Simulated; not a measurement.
# HSrGeGa, PBE with spin-orbit coupling: a self-consistent calculation at fixed positions

Program: an electronic-structure code (development build), plane waves with its own PAW datasets. The cell is a crystal's, with a point defect. It was generated, and needn't be a real material.

## Input

Lengths are in Å, energies in eV and positions fractional. Keys for the starting density, mixing and convergence are left out.

```yaml
crystal:
  lattice:
    - [2.165838, 3.772624, 0.002661]
    - [-2.171514, 3.775901, -0.003392]
    - [0.00715, -0.000498, 5.054957]
  atoms:
    - { symbol: H, position: [0.680608, 0.666611, 0.885393] }
    - { symbol: Sr, position: [0.335752, 0.30126, 0.406554] }
    - { symbol: Ge, position: [0.99518, 0.996508, 0.007906] }
    - { symbol: Ga, position: [0.636439, 0.648935, 0.558535] }
kpoints:
  mp_grid: { grid: [5, 5, 4], shift: [0.0, 0.5, 0.5] }
magnetization:
  noncollinear: true
  spin_orbit: true
scf:
  occupations: { method: fermi_dirac, width: 0.0681 }
hamiltonian:
  pseudopotentials: { kind: paw_fr }
  xc: pbe
basis:
  ecutwfc: 420
```

## Result

- Free energy: -11636.1604 eV per cell, -2909.0401 eV per atom (its zero depends on the PAW datasets)
- Energy extrapolated to zero smearing: -11636.1507 eV per cell
- Valence electrons: 38
- k-points at the start of the run: 50
- Spin: spinor wavefunctions, with every site's spin moment under 0.01 μB

Electrons near each atom are the smooth valence density's integral over a sphere (radii in Å: H 0.66, Sr 1.40, Ge 1.40, Ga 1.40). The spheres may overlap, only waves up to 11 Å⁻¹ are summed, and the values aren't ionic charges.

| Atom | Electrons |
|---|---|
| H 1 | 0.58 |
| Sr 2 | 8.30 |
| Ge 3 | 12.56 |
| Ga 4 | 12.24 |

Long-wave Fourier components of the smooth valence density, as the integral over the cell of the density times exp(-iG·r), in electrons:

| h k l | d, Å | Re | Im |
|---|---|---|---|
| 0 0 1 | 5.055 | -3.86 | 0.00 |
| 1 1 0 | 3.774 | 4.37 | -5.58 |
| 0 1 0 | 3.763 | 2.57 | 3.59 |
| 1 0 0 | 3.758 | 0.86 | 3.73 |
| 1 1 -1 | 3.025 | 8.21 | 5.23 |
| 1 1 1 | 3.024 | 19.2 | 5.71 |
| 0 1 -1 | 3.022 | 21.0 | -0.74 |
| 1 0 1 | 3.019 | 11.9 | -3.82 |
| 0 1 1 | 3.015 | 10.2 | -4.35 |
| 1 0 -1 | 3.013 | 21.9 | -0.89 |
| 0 0 2 | 2.527 | 16.1 | -2.25 |
| 1 2 0 | 2.178 | 17.6 | 4.53 |
| 2 1 0 | 2.175 | 17.4 | 4.49 |
| 1 -1 0 | 2.169 | 18.2 | 0.01 |

This state isn't known to be the ground state.
